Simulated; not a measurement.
# Ti4Au4Eu4, a composed functional: a self-consistent calculation at fixed positions

Program: an electronic-structure code (development build), plane waves with its own PAW datasets. The cell is a known structure type with other elements put in, at an estimated volume. It was generated, and needn't be a real material.

## Input

Lengths are in Å, energies in eV and positions fractional. Keys for the starting density, mixing and convergence are left out.

```yaml
crystal:
  lattice:
    - [7.12080334, 0.0, 0.0]
    - [0.0, 4.24862668, 0.0]
    - [0.0, 0.0, 8.28434522]
  atoms:
    - { symbol: Ti, position: [0.1453, 0.25, 0.062] }
    - { symbol: Ti, position: [0.3547, 0.75, 0.562] }
    - { symbol: Ti, position: [0.6453, 0.25, 0.438] }
    - { symbol: Ti, position: [0.8547, 0.75, 0.938] }
    - { symbol: Au, position: [0.26111, 0.25, 0.37497] }
    - { symbol: Au, position: [0.23889, 0.75, 0.87497] }
    - { symbol: Au, position: [0.76111, 0.25, 0.12503] }
    - { symbol: Au, position: [0.73889, 0.75, 0.62503] }
    - { symbol: Eu, position: [0.03654, 0.25, 0.68344] }
    - { symbol: Eu, position: [0.46346, 0.75, 0.18344] }
    - { symbol: Eu, position: [0.53654, 0.25, 0.81656] }
    - { symbol: Eu, position: [0.96346, 0.75, 0.31656] }
kpoints:
  mp_grid: { grid: [3, 4, 2], shift: [0.0, 0.0, 0.0] }
magnetization:
  spin_polarized: false
scf:
  occupations: { method: fermi_dirac }
  lower_state_search: "off"
hamiltonian:
  pseudopotentials: { kind: paw }
  xc: { exchange: { rpw86: 0.14, b88: 0.86 }, correlation: lda }
basis:
  ecutwfc: 420
```

## Result

- Free energy: -98744.1139 eV per cell, -8228.6762 eV per atom (its zero depends on the PAW datasets)
- Energy extrapolated to zero smearing: -98743.1117 eV per cell
- Valence electrons: 192
- k-points at the start of the run: 12
- Spin: not polarised

Electrons near each atom are the smooth valence density's integral over a sphere (radii in Å: Ti 1.40, Au 1.40, Eu 1.40). The spheres may overlap, only waves up to 11 Å⁻¹ are summed, and the values aren't ionic charges.

| Atom | Electrons |
|---|---|
| Ti 1 | 10.92 |
| Ti 2 | 10.92 |
| Ti 3 | 10.92 |
| Ti 4 | 10.92 |
| Au 5 | 18.15 |
| Au 6 | 18.15 |
| Au 7 | 18.15 |
| Au 8 | 18.15 |
| Eu 9 | 14.91 |
| Eu 10 | 14.91 |
| Eu 11 | 14.91 |
| Eu 12 | 14.91 |

Long-wave Fourier components of the smooth valence density, as its integral over the cell times exp(-iG·r), in electrons:

| h k l | d, Å | Re | Im |
|---|---|---|---|
| 1 0 1 | 5.400 | 4.14 | 0.00 |
| 1 0 -1 | 5.400 | 4.14 | 0.00 |
| 0 0 2 | 4.142 | -7.16 | 0.00 |
| 0 1 1 | 3.780 | -10.2 | 0.00 |
| 0 1 -1 | 3.780 | 10.2 | 0.00 |
| 1 0 2 | 3.580 | 27.7 | 0.00 |
| 1 0 -2 | 3.580 | -27.7 | 0.00 |
| 2 0 0 | 3.560 | -21.7 | 0.00 |
| 1 1 1 | 3.339 | 16.8 | 0.00 |
| 1 1 -1 | 3.339 | 16.8 | 0.00 |
| 1 -1 1 | 3.339 | -16.8 | 0.00 |
| 1 -1 -1 | 3.339 | -16.8 | 0.00 |
| 2 0 1 | 3.271 | 10.3 | 0.00 |
| 2 0 -1 | 3.271 | -10.3 | 0.00 |

A later search on this cell and these settings reached a state 10 meV per atom lower, so the state above isn't the ground state.
